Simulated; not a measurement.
# TeIBi, PBE: a self-consistent calculation at fixed positions

Program: an electronic-structure code (development build), plane waves with its own PAW datasets. The cell matches entry 1523008 of the Crystallography Open Database, at 1.019 times its volume per atom.

## Input

Lengths are in Å, energies in eV and positions fractional. Keys for the starting density, mixing and convergence are left out.

```yaml
crystal:
  lattice:
    - [4.373168, 0.0, 0.0]
    - [-2.186584, 3.787278, 0.0]
    - [0.0, 0.0, 6.877728]
  atoms:
    - { symbol: Te, position: [0.6667, 0.3333, 0.4227] }
    - { symbol: I, position: [0.3333, 0.6667, 0.7214] }
    - { symbol: Bi, position: [0.0, 0.0, 0.0] }
kpoints:
  mp_grid: { grid: [5, 5, 3], shift: [0.0, 0.0, 0.5] }
magnetization:
  spin_polarized: false
scf:
  occupations: { method: fermi_dirac }
  lower_state_search: "off"
hamiltonian:
  pseudopotentials: { kind: paw }
  xc: pbe
basis:
  ecutwfc: 420
```

## Result

- Free energy: -26888.2452 eV per cell, -8962.7484 eV per atom (its zero depends on the PAW datasets)
- Energy extrapolated to zero smearing: -26888.2117 eV per cell
- Valence electrons: 48
- k-points at the start of the run: 24
- Spin: not polarised

Electrons near each atom are the smooth valence density's integral over a sphere (radii in Å: Te 1.40, I 1.40, Bi 1.40). The spheres may overlap, only waves up to 11 Å⁻¹ are summed, and the values aren't ionic charges.

| Atom | Electrons |
|---|---|
| Te 1 | 13.94 |
| I 2 | 14.97 |
| Bi 3 | 12.61 |

Long-wave Fourier components of the smooth valence density, as its integral over the cell times exp(-iG·r), in electrons:

| h k l | d, Å | Re | Im |
|---|---|---|---|
| 0 0 1 | 6.878 | -2.40 | 8.12 |
| 0 1 0 | 3.787 | -1.87 | 0.67 |
| 1 0 0 | 3.787 | -1.87 | -0.67 |
| 1 -1 0 | 3.787 | -1.88 | 0.67 |
| 0 0 2 | 3.439 | 4.33 | 4.81 |
| 0 1 1 | 3.317 | 0.69 | 3.13 |
| 0 1 -1 | 3.317 | 27.5 | 9.09 |
| 1 0 1 | 3.317 | 27.5 | -9.09 |
| 1 0 -1 | 3.317 | 0.69 | -3.13 |
| 1 -1 1 | 3.317 | 0.70 | 3.12 |
| 1 -1 -1 | 3.317 | 27.5 | 9.10 |
| 0 1 2 | 2.546 | 16.5 | -12.7 |
| 0 1 -2 | 2.546 | -0.02 | -9.16 |
| 1 0 2 | 2.546 | -0.02 | 9.16 |

This state isn't known to be the ground state.
